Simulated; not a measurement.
# SnH5K2B6, PBE: a self-consistent calculation at fixed positions

Program: an electronic-structure code (development build), plane waves with its own PAW datasets. The cell is a crystal's, with a point defect. It was generated, and needn't be a real material.

## Input

Lengths are in Å, energies in eV and positions fractional. Keys for the starting density, mixing and convergence are left out.

```yaml
crystal:
  lattice:
    - [3.207132, 1.980355, 4.321114]
    - [-3.249492, 1.80571, 4.430761]
    - [-0.172426, -3.757185, 4.363165]
  atoms:
    - { symbol: Sn, position: [0.996751, 0.998397, 0.997687] }
    - { symbol: H, position: [0.244882, 0.354953, 0.795792] }
    - { symbol: H, position: [0.362685, 0.79897, 0.234309] }
    - { symbol: H, position: [0.759271, 0.643064, 0.205726] }
    - { symbol: H, position: [0.201765, 0.75872, 0.641571] }
    - { symbol: H, position: [0.642022, 0.208331, 0.763618] }
    - { symbol: K, position: [0.291972, 0.290936, 0.285726] }
    - { symbol: K, position: [0.709368, 0.707986, 0.714986] }
    - { symbol: B, position: [0.294917, 0.180183, 0.799058] }
    - { symbol: B, position: [0.796756, 0.296591, 0.180984] }
    - { symbol: B, position: [0.177826, 0.797934, 0.2987] }
    - { symbol: B, position: [0.701466, 0.825976, 0.203238] }
    - { symbol: B, position: [0.199686, 0.697115, 0.829971] }
    - { symbol: B, position: [0.818995, 0.210937, 0.703366] }
kpoints:
  mp_grid: { grid: [4, 4, 4], shift: [0.0, 0.0, 0.0] }
magnetization:
  spin_polarized: false
scf:
  occupations: { method: gaussian, width: 0.1719 }
hamiltonian:
  pseudopotentials: { kind: paw }
  xc: pbe
total_charge: -1
basis:
  ecutwfc: 420
```

## Result

- Free energy: -10081.8627 eV per cell, -720.1330 eV per atom (its zero depends on the PAW datasets)
- Energy extrapolated to zero smearing: -10081.8321 eV per cell
- Valence electrons: 56
- k-points at the start of the run: 36
- Spin: not polarised

Electrons near each atom are the smooth valence density's integral over a sphere (radii in Å: Sn 1.40, H 0.66, K 1.40, B 1.15). The spheres may overlap, only waves up to 11 Å⁻¹ are summed, and the values aren't ionic charges.

| Atom | Electrons |
|---|---|
| Sn 1 | 13.44 |
| H 2 | 1.03 |
| H 3 | 0.96 |
| H 4 | 0.99 |
| H 5 | 0.97 |
| H 6 | 1.01 |
| K 7 | 8.02 |
| K 8 | 8.01 |
| B 9 | 3.10 |
| B 10 | 2.38 |
| B 11 | 3.09 |
| B 12 | 3.10 |
| B 13 | 3.06 |
| B 14 | 3.16 |

Long-wave Fourier components of the smooth valence density, as its integral over the cell times exp(-iG·r), in electrons:

| h k l | d, Å | Re | Im |
|---|---|---|---|
| 1 0 0 | 5.202 | 8.91 | -0.55 |
| 0 0 1 | 5.173 | 10.3 | 0.78 |
| 0 1 0 | 5.107 | 8.93 | 0.82 |
| 0 1 1 | 4.374 | 4.29 | -0.34 |
| 1 1 1 | 4.370 | 14.6 | 1.10 |
| 1 1 0 | 4.289 | 2.81 | 0.63 |
| 1 0 1 | 4.138 | 2.78 | 0.91 |
| 1 0 -1 | 3.329 | 15.7 | 0.07 |
| 1 -1 0 | 3.224 | 15.3 | -0.25 |
| 0 1 -1 | 3.176 | 13.8 | -0.16 |
| 1 2 1 | 2.851 | 10.8 | -0.18 |
| 1 1 2 | 2.827 | 10.5 | -0.05 |
| 1 -1 -1 | 2.816 | 6.27 | 0.71 |
| 2 1 1 | 2.813 | 9.62 | 1.18 |

This state isn't known to be the ground state.
